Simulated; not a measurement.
# Li2Ga4Pd2, r2SCAN: a self-consistent calculation at fixed positions

Program: an electronic-structure code (development build), plane waves with its own PAW datasets. The cell is strained, with displaced atoms. It was generated, and needn't be a real material.

## Input

Lengths are in Å, energies in eV and positions fractional. Keys for the starting density, mixing and convergence are left out.

```yaml
crystal:
  lattice:
    - [-2.959544, 0.072498, 3.001469]
    - [2.967508, 0.020582, 3.009433]
    - [-0.051916, 5.669511, 0.093081]
  atoms:
    - { symbol: Li, position: [0.00919, 0.953667, 0.019225] }
    - { symbol: Li, position: [0.503413, 0.524062, 0.500204] }
    - { symbol: Ga, position: [0.011749, 0.523891, 0.22778] }
    - { symbol: Ga, position: [0.486929, 0.9765, 0.726683] }
    - { symbol: Ga, position: [0.949273, 0.428875, 0.751249] }
    - { symbol: Ga, position: [0.461212, 0.008926, 0.225999] }
    - { symbol: Pd, position: [0.046978, 0.005641, 0.504197] }
    - { symbol: Pd, position: [0.436411, 0.466383, 0.981728] }
kpoints:
  mp_grid: { grid: [4, 4, 3], shift: [0.5, 0.5, 0.5] }
magnetization:
  spin_polarized: true
scf:
  occupations: { method: fermi_dirac }
hamiltonian:
  pseudopotentials: { kind: paw }
  xc: r2scan
basis:
  ecutwfc: 500
```

## Result

- Free energy: -29544.6303 eV per cell, -3693.0788 eV per atom (its zero depends on the PAW datasets)
- Energy extrapolated to zero smearing: -29544.6023 eV per cell
- Valence electrons: 94
- k-points at the start of the run: 24
- Spin: collinear, with every site's spin moment under 0.01 μB

Electrons near each atom are the smooth valence density's integral over a sphere (radii in Å: Li 1.40, Ga 1.40, Pd 1.40). The spheres may overlap, only waves up to 11 Å⁻¹ are summed, and the values aren't ionic charges.

| Atom | Electrons |
|---|---|
| Li 1 | 3.49 |
| Li 2 | 3.31 |
| Ga 3 | 12.49 |
| Ga 4 | 12.50 |
| Ga 5 | 12.51 |
| Ga 6 | 12.49 |
| Pd 7 | 17.81 |
| Pd 8 | 17.90 |

Long-wave Fourier components of the smooth valence density, as its integral over the cell times exp(-iG·r), in electrons:

| h k l | d, Å | Re | Im |
|---|---|---|---|
| 0 0 1 | 5.667 | 1.61 | 2.05 |
| 0 1 0 | 4.226 | 1.27 | -4.54 |
| 1 0 0 | 4.213 | 0.29 | -10.7 |
| 1 0 1 | 3.439 | -23.2 | -3.64 |
| 0 1 1 | 3.403 | -18.6 | -2.73 |
| 0 1 -1 | 3.372 | -26.6 | -1.38 |
| 1 0 -1 | 3.325 | -13.6 | 0.21 |
| 1 1 0 | 3.004 | -8.94 | -5.08 |
| 1 -1 0 | 2.963 | -9.49 | -2.85 |
| 0 0 2 | 2.833 | -8.58 | -6.02 |
| 1 1 1 | 2.690 | 4.93 | 13.8 |
| 1 -1 1 | 2.645 | -6.21 | 4.11 |
| 1 1 -1 | 2.620 | -10.1 | 7.15 |
| 1 -1 -1 | 2.607 | 3.72 | 2.38 |

This state isn't known to be the ground state.
